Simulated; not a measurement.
# Hf2, a composed functional: a self-consistent calculation at fixed positions

Program: an electronic-structure code (development build), plane waves with its own PAW datasets. The system is an isolated atom, molecule or cluster in a periodic box.

## Input

Lengths are in Å, energies in eV and positions fractional. Keys for the starting density, mixing and convergence are left out.

```yaml
crystal:
  lattice:
    - [13.798405, 0.0, 0.0]
    - [0.0, 9.485644, 0.0]
    - [0.0, 0.0, 10.141214]
  atoms:
    - { symbol: Hf, position: [0.947674, 0.793467, 0.666311] }
    - { symbol: Hf, position: [0.211983, 0.720078, 0.541028] }
kpoints:
  mp_grid: { grid: [1, 1, 1], shift: [0.0, 0.0, 0.0] }
magnetization:
  spin_polarized: false
scf:
  occupations: { method: fermi_dirac }
  lower_state_search: "off"
hamiltonian:
  pseudopotentials: { kind: paw }
  xc: { exchange: pbe, correlation: none }
basis:
  ecutwfc: 420
```

## Result

- Free energy: -31198.7249 eV per cell, -15599.3625 eV per atom (its zero depends on the PAW datasets)
- Energy extrapolated to zero smearing: -31198.3712 eV per cell
- Valence electrons: 52
- k-points at the start of the run: 1
- Spin: not polarised

Electrons near each atom are the smooth valence density's integral over a sphere (radii in Å: Hf 1.40). The spheres may overlap, only waves up to 11 Å⁻¹ are summed, and the values aren't ionic charges.

| Atom | Electrons |
|---|---|
| Hf 1 | 23.58 |
| Hf 2 | 23.58 |

Long-wave Fourier components of the smooth valence density, as its integral over the cell times exp(-iG·r), in electrons:

| h k l | d, Å | Re | Im |
|---|---|---|---|
| 1 0 0 | 13.798 | 30.0 | -16.4 |
| 0 0 1 | 10.141 | -36.4 | 27.7 |
| 0 1 0 | 9.486 | 2.04 | 47.8 |
| 1 0 1 | 8.172 | -17.8 | 40.0 |
| 1 0 -1 | 8.172 | -16.4 | -2.47 |
| 1 1 0 | 7.817 | 20.5 | 33.9 |
| 1 -1 0 | 7.817 | -10.4 | -21.1 |
| 0 1 1 | 6.928 | -24.4 | -29.4 |
| 0 1 -1 | 6.928 | 26.6 | -38.1 |
| 2 0 0 | 6.899 | -2.17 | 3.41 |
| 1 1 1 | 6.191 | -41.9 | -16.5 |
| 1 1 -1 | 6.191 | 2.70 | -25.1 |
| 1 -1 1 | 6.191 | 32.4 | 16.1 |
| 1 -1 -1 | 6.191 | -1.05 | 5.40 |

This state isn't known to be the ground state.
